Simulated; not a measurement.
# Ga4CaCoO8, a composed functional: a self-consistent calculation at fixed positions

Program: an electronic-structure code (development build), plane waves with its own PAW datasets. The cell is disordered. It was generated, and needn't be a real material.

## Input

Lengths are in Å, energies in eV and positions fractional. Keys for the starting density, mixing and convergence are left out.

```yaml
crystal:
  lattice:
    - [5.267659, -0.771445, 0.800685]
    - [0.086569, 5.690987, -0.002851]
    - [-0.376984, 1.059442, 5.733598]
  atoms:
    - { symbol: Ga, position: [0.527236, 0.744117, 0.53795] }
    - { symbol: Ga, position: [0.22044, 0.72245, 0.205786] }
    - { symbol: Ga, position: [0.181056, 0.394802, 0.938338] }
    - { symbol: Ga, position: [0.466042, 0.355058, 0.283574] }
    - { symbol: Ca, position: [0.749407, 0.196405, 0.694073] }
    - { symbol: Co, position: [0.083247, 0.810555, 0.720772] }
    - { symbol: O, position: [0.046134, 0.339614, 0.315443] }
    - { symbol: O, position: [0.592924, 0.535597, 0.888419] }
    - { symbol: O, position: [0.914601, 0.953293, 0.163175] }
    - { symbol: O, position: [0.155802, 0.042214, 0.361283] }
    - { symbol: O, position: [0.826983, 0.566854, 0.348283] }
    - { symbol: O, position: [0.804592, 0.250297, 0.121915] }
    - { symbol: O, position: [0.317541, 0.044812, 0.926632] }
    - { symbol: O, position: [0.272843, 0.222397, 0.637467] }
kpoints:
  mp_grid: { grid: [4, 3, 3], shift: [0.0, 0.5, 0.5] }
magnetization:
  spin_polarized: false
scf:
  occupations: { method: fermi_dirac, width: 0.133 }
  lower_state_search: "off"
hamiltonian:
  pseudopotentials: { kind: paw }
  xc: { exchange: pbe, correlation: none }
basis:
  ecutwfc: 420
```

## Result

- Free energy: -26313.6153 eV per cell, -1879.5440 eV per atom (its zero depends on the PAW datasets)
- Energy extrapolated to zero smearing: -26313.3283 eV per cell
- Valence electrons: 127
- k-points at the start of the run: 19
- Spin: not polarised

Electrons near each atom are the smooth valence density's integral over a sphere (radii in Å: Ga 1.40, Ca 1.40, Co 1.39, O 0.95). The spheres may overlap, only waves up to 11 Å⁻¹ are summed, and the values aren't ionic charges.

| Atom | Electrons |
|---|---|
| Ga 1 | 11.84 |
| Ga 2 | 12.06 |
| Ga 3 | 12.07 |
| Ga 4 | 12.01 |
| Ca 5 | 8.41 |
| Co 6 | 16.16 |
| O 7 | 5.48 |
| O 8 | 5.47 |
| O 9 | 5.35 |
| O 10 | 5.44 |
| O 11 | 5.47 |
| O 12 | 5.42 |
| O 13 | 5.49 |
| O 14 | 5.47 |

Long-wave Fourier components of the smooth valence density, as its integral over the cell times exp(-iG·r), in electrons:

| h k l | d, Å | Re | Im |
|---|---|---|---|
| 0 0 1 | 5.728 | -1.80 | -4.33 |
| 0 1 0 | 5.543 | -6.64 | 0.06 |
| 1 0 0 | 5.321 | 7.40 | -22.0 |
| 0 1 1 | 4.423 | -12.0 | -0.16 |
| 1 -1 0 | 4.142 | 4.58 | -7.40 |
| 1 0 1 | 4.068 | 8.40 | -5.27 |
| 1 0 -1 | 3.748 | 7.01 | -8.45 |
| 0 1 -1 | 3.653 | 1.89 | -19.4 |
| 1 1 0 | 3.593 | 17.3 | 1.44 |
| 1 -1 -1 | 3.487 | -7.82 | 2.82 |
| 1 1 1 | 3.322 | 0.70 | 6.93 |
| 1 -1 1 | 3.239 | -0.76 | 2.19 |
| 0 0 2 | 2.864 | -20.8 | 0.05 |
| 1 1 -1 | 2.826 | 1.51 | 13.7 |

This state isn't known to be the ground state.
